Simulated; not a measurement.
# Ce4Sn4Au4, PBE: a self-consistent calculation at fixed positions

Program: an electronic-structure code (development build), plane waves with its own PAW datasets. The cell is strained, with displaced atoms. It was generated, and needn't be a real material.

## Input

Lengths are in Å, energies in eV and positions fractional. Keys for the starting density, mixing and convergence are left out.

```yaml
crystal:
  lattice:
    - [7.195571, 4.050986, 0.044758]
    - [-2.438882, 4.120888, 0.005917]
    - [0.031701, 0.029455, 7.685333]
  atoms:
    - { symbol: Ce, position: [0.974596, 0.956661, 0.043749] }
    - { symbol: Ce, position: [0.495136, 0.499759, 0.003422] }
    - { symbol: Ce, position: [0.969022, 0.952572, 0.507029] }
    - { symbol: Ce, position: [0.495129, 0.535331, 0.525688] }
    - { symbol: Sn, position: [0.320761, 0.911018, 0.816515] }
    - { symbol: Sn, position: [0.829532, 0.535742, 0.8179] }
    - { symbol: Sn, position: [0.157699, 0.534861, 0.326533] }
    - { symbol: Sn, position: [0.646914, 0.034966, 0.266988] }
    - { symbol: Au, position: [0.328938, 0.985088, 0.206978] }
    - { symbol: Au, position: [0.842911, 0.499363, 0.185152] }
    - { symbol: Au, position: [0.157755, 0.566784, 0.766103] }
    - { symbol: Au, position: [0.700232, 0.989055, 0.703843] }
kpoints:
  mp_grid: { grid: [2, 4, 3], shift: [0.5, 0.5, 0.5] }
magnetization:
  spin_polarized: false
scf:
  occupations: { method: fermi_dirac }
  lower_state_search: "off"
hamiltonian:
  pseudopotentials: { kind: paw }
  xc: pbe
basis:
  ecutwfc: 420
```

## Result

- Free energy: -103000.1789 eV per cell, -8583.3482 eV per atom (its zero depends on the PAW datasets)
- Energy extrapolated to zero smearing: -102999.6656 eV per cell
- Valence electrons: 180
- k-points at the start of the run: 12
- Spin: not polarised

Electrons near each atom are the smooth valence density's integral over a sphere (radii in Å: Ce 1.40, Sn 1.40, Au 1.40). The spheres may overlap, only waves up to 11 Å⁻¹ are summed, and the values aren't ionic charges.

| Atom | Electrons |
|---|---|
| Ce 1 | 9.47 |
| Ce 2 | 9.38 |
| Ce 3 | 9.41 |
| Ce 4 | 9.29 |
| Sn 5 | 12.86 |
| Sn 6 | 12.51 |
| Sn 7 | 12.39 |
| Sn 8 | 12.39 |
| Au 9 | 17.91 |
| Au 10 | 18.02 |
| Au 11 | 18.24 |
| Au 12 | 17.97 |

Long-wave Fourier components of the smooth valence density, as the integral over the cell of the density times exp(-iG·r), in electrons:

| h k l | d, Å | Re | Im |
|---|---|---|---|
| 1 0 0 | 8.255 | 5.18 | 3.42 |
| 0 0 1 | 7.685 | 11.4 | -0.39 |
| 1 0 1 | 5.656 | 0.13 | 0.79 |
| 1 0 -1 | 5.594 | 2.90 | -3.07 |
| 0 1 0 | 4.787 | -0.52 | 23.4 |
| 1 -1 0 | 4.181 | -31.1 | -3.37 |
| 2 0 0 | 4.128 | -23.4 | 6.73 |
| 1 1 0 | 4.103 | -8.85 | 8.53 |
| 0 1 1 | 4.068 | -17.5 | -3.31 |
| 0 1 -1 | 4.059 | 7.74 | 5.85 |
| 0 0 2 | 3.842 | -50.8 | -3.70 |
| 1 -1 1 | 3.678 | -22.3 | -18.9 |
| 1 -1 -1 | 3.668 | 11.2 | -24.3 |
| 2 0 1 | 3.653 | 8.01 | 11.3 |

This state isn't known to be the ground state. Spin polarisation was switched off, and a magnetic state may lie much lower.
